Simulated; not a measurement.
# Ti2Pr2Al2, a composed functional: a self-consistent calculation at fixed positions

Program: an electronic-structure code (development build), plane waves with its own PAW datasets. The cell is a known structure type with other elements put in, at an estimated volume. It was generated, and needn't be a real material.

## Input

Lengths are in Å, energies in eV and positions fractional. Keys for the starting density, mixing and convergence are left out.

```yaml
crystal:
  lattice:
    - [4.029473, 0.0, 0.0]
    - [0.0, 4.029473, 0.0]
    - [0.0, 0.0, 7.704642]
  atoms:
    - { symbol: Ti, position: [0.75, 0.25, 0.0] }
    - { symbol: Ti, position: [0.25, 0.75, 0.0] }
    - { symbol: Pr, position: [0.25, 0.25, 0.65] }
    - { symbol: Pr, position: [0.75, 0.75, 0.35] }
    - { symbol: Al, position: [0.25, 0.25, 0.222] }
    - { symbol: Al, position: [0.75, 0.75, 0.778] }
kpoints:
  mp_grid: { grid: [3, 3, 1], shift: [0, 0, 0] }
magnetization:
  spin_polarized: false
scf:
  occupations: { method: fermi_dirac, width: 0.0134 }
hamiltonian:
  pseudopotentials: { kind: paw }
  xc: { preset: r2scan0, exx: 0.387 }
basis:
  ecutwfc: 500
```

## Result

The hybrid ran on the mesh above. Its free energy and density were then corrected to a 5×5×3 mesh, by adding the change that an r2SCAN run showed between the two meshes.

- Free energy: -19974.6310 eV per cell, -3329.1052 eV per atom (its zero depends on the PAW datasets)
- Valence electrons: 56
- k-points at the start of the run: 3
- Spin: not polarised

Electrons near each atom are the smooth valence density's integral over a sphere (radii in Å: Ti 1.40, Pr 1.40, Al 1.40). The spheres may overlap, only waves up to 11 Å⁻¹ are summed, and the values aren't ionic charges.

| Atom | Electrons |
|---|---|
| Ti 1 | 10.91 |
| Ti 2 | 10.91 |
| Pr 3 | 10.46 |
| Pr 4 | 10.46 |
| Al 5 | 2.51 |
| Al 6 | 2.51 |

Long-wave Fourier components of the smooth valence density, as its integral over the cell times exp(-iG·r), in electrons:

| h k l | d, Å | Re | Im |
|---|---|---|---|
| 0 0 1 | 7.705 | 9.77 | 0.00 |
| 0 0 2 | 3.852 | 10.1 | 0.00 |
| 0 1 1 | 3.571 | 9.23 | 0.00 |
| 0 1 -1 | 3.571 | -9.23 | 0.00 |
| 1 0 1 | 3.571 | 9.23 | 0.00 |
| 1 0 -1 | 3.571 | -9.23 | 0.00 |
| 1 1 0 | 2.849 | 2.44 | 0.00 |
| 1 -1 0 | 2.849 | -2.44 | 0.00 |
| 0 1 2 | 2.784 | -9.58 | 0.00 |
| 0 1 -2 | 2.784 | 9.58 | 0.00 |
| 1 0 2 | 2.784 | -9.58 | 0.00 |
| 1 0 -2 | 2.784 | 9.58 | 0.00 |
| 1 1 1 | 2.672 | 18.3 | 0.00 |
| 1 1 -1 | 2.672 | 18.3 | 0.00 |

A later search on this cell and these settings reached a lower state, so the state above isn't the ground state.
